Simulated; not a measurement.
# WSr2O6Co, a composed functional +U: a self-consistent calculation at fixed positions

Program: an electronic-structure code (development build), plane waves with its own PAW datasets. The cell is a slab in vacuum. It was generated, and needn't be a real material.

## Input

Lengths are in Å, energies in eV and positions fractional. Keys for the starting density, mixing and convergence are left out.

```yaml
crystal:
  lattice:
    - [7.965259, 0.0, 0.0]
    - [0.243535, 5.753883, 0.0]
    - [0.0, 0.0, 11.265953]
  atoms:
    - { symbol: W, position: [0.344025, 0.386192, 0.182159] }
    - { symbol: Sr, position: [0.632565, 0.842496, 0.194622] }
    - { symbol: Sr, position: [0.147003, 0.899805, 0.204903] }
    - { symbol: O, position: [0.871668, 0.104711, 0.055076] }
    - { symbol: O, position: [0.591028, 0.377563, 0.202899] }
    - { symbol: O, position: [0.358455, 0.126017, 0.053807] }
    - { symbol: O, position: [0.12503, 0.360036, 0.192282] }
    - { symbol: O, position: [0.337949, 0.622161, 0.067467] }
    - { symbol: O, position: [0.901806, 0.625658, 0.065026] }
    - { symbol: Co, position: [0.861725, 0.399027, 0.181304] }
kpoints:
  mp_grid: { grid: [3, 3, 1], shift: [0.0, 0.5, 0.0] }
magnetization:
  spin_polarized: false
scf:
  occupations: { method: cold, width: 0.1697 }
  lower_state_search: "off"
hamiltonian:
  pseudopotentials: { kind: paw }
  xc:
    exchange: { pbe: { weight: 1.0, kappa: 1.033, mu: 0.1801 } }
    correlation: pbe
  hubbard:
    projectors: all-electron-ortho-atomic
    sites: [{ species: Co, l: d, u_eff: 1.3 }]
basis:
  ecutwfc: 420
```

## Result

- Free energy: -25870.9932 eV per cell, -2587.0993 eV per atom (its zero depends on the PAW datasets)
- Energy extrapolated to zero smearing: -25871.0007 eV per cell
- Valence electrons: 87
- k-points at the start of the run: 5
- Spin: not polarised

Electrons near each atom are the smooth valence density's integral over a sphere (radii in Å: W 1.40, Sr 1.40, O 0.95, Co 1.39). The spheres may overlap, only waves up to 11 Å⁻¹ are summed, and the values aren't ionic charges.

| Atom | Electrons |
|---|---|
| W 1 | 13.13 |
| Sr 2 | 7.94 |
| Sr 3 | 7.98 |
| O 4 | 5.30 |
| O 5 | 5.59 |
| O 6 | 5.42 |
| O 7 | 5.75 |
| O 8 | 5.55 |
| O 9 | 5.38 |
| Co 10 | 16.44 |

Eigenvalues of the Hubbard occupation matrices (for one spin):

- Co 10 3d: 0.36 0.55 0.94 0.98 0.99

Long-wave Fourier components of the smooth valence density, as its integral over the cell times exp(-iG·r), in electrons:

| h k l | d, Å | Re | Im |
|---|---|---|---|
| 0 0 1 | 11.266 | 44.4 | -64.1 |
| 1 0 0 | 7.958 | 4.21 | -1.31 |
| 1 0 1 | 6.500 | 3.01 | -3.61 |
| 1 0 -1 | 6.500 | 3.25 | 1.81 |
| 0 1 0 | 5.754 | -18.0 | -13.7 |
| 0 0 2 | 5.633 | -21.8 | -51.1 |
| 0 1 1 | 5.124 | -18.8 | 10.9 |
| 0 1 -1 | 5.124 | 4.77 | -22.5 |
| 1 1 0 | 4.759 | -2.59 | -4.47 |
| 1 0 2 | 4.598 | 0.35 | -5.39 |
| 1 0 -2 | 4.598 | -0.41 | 1.91 |
| 1 -1 0 | 4.572 | -1.91 | -1.04 |
| 1 1 1 | 4.384 | -7.34 | 1.46 |
| 1 1 -1 | 4.384 | 3.61 | -2.28 |

This state isn't known to be the ground state.
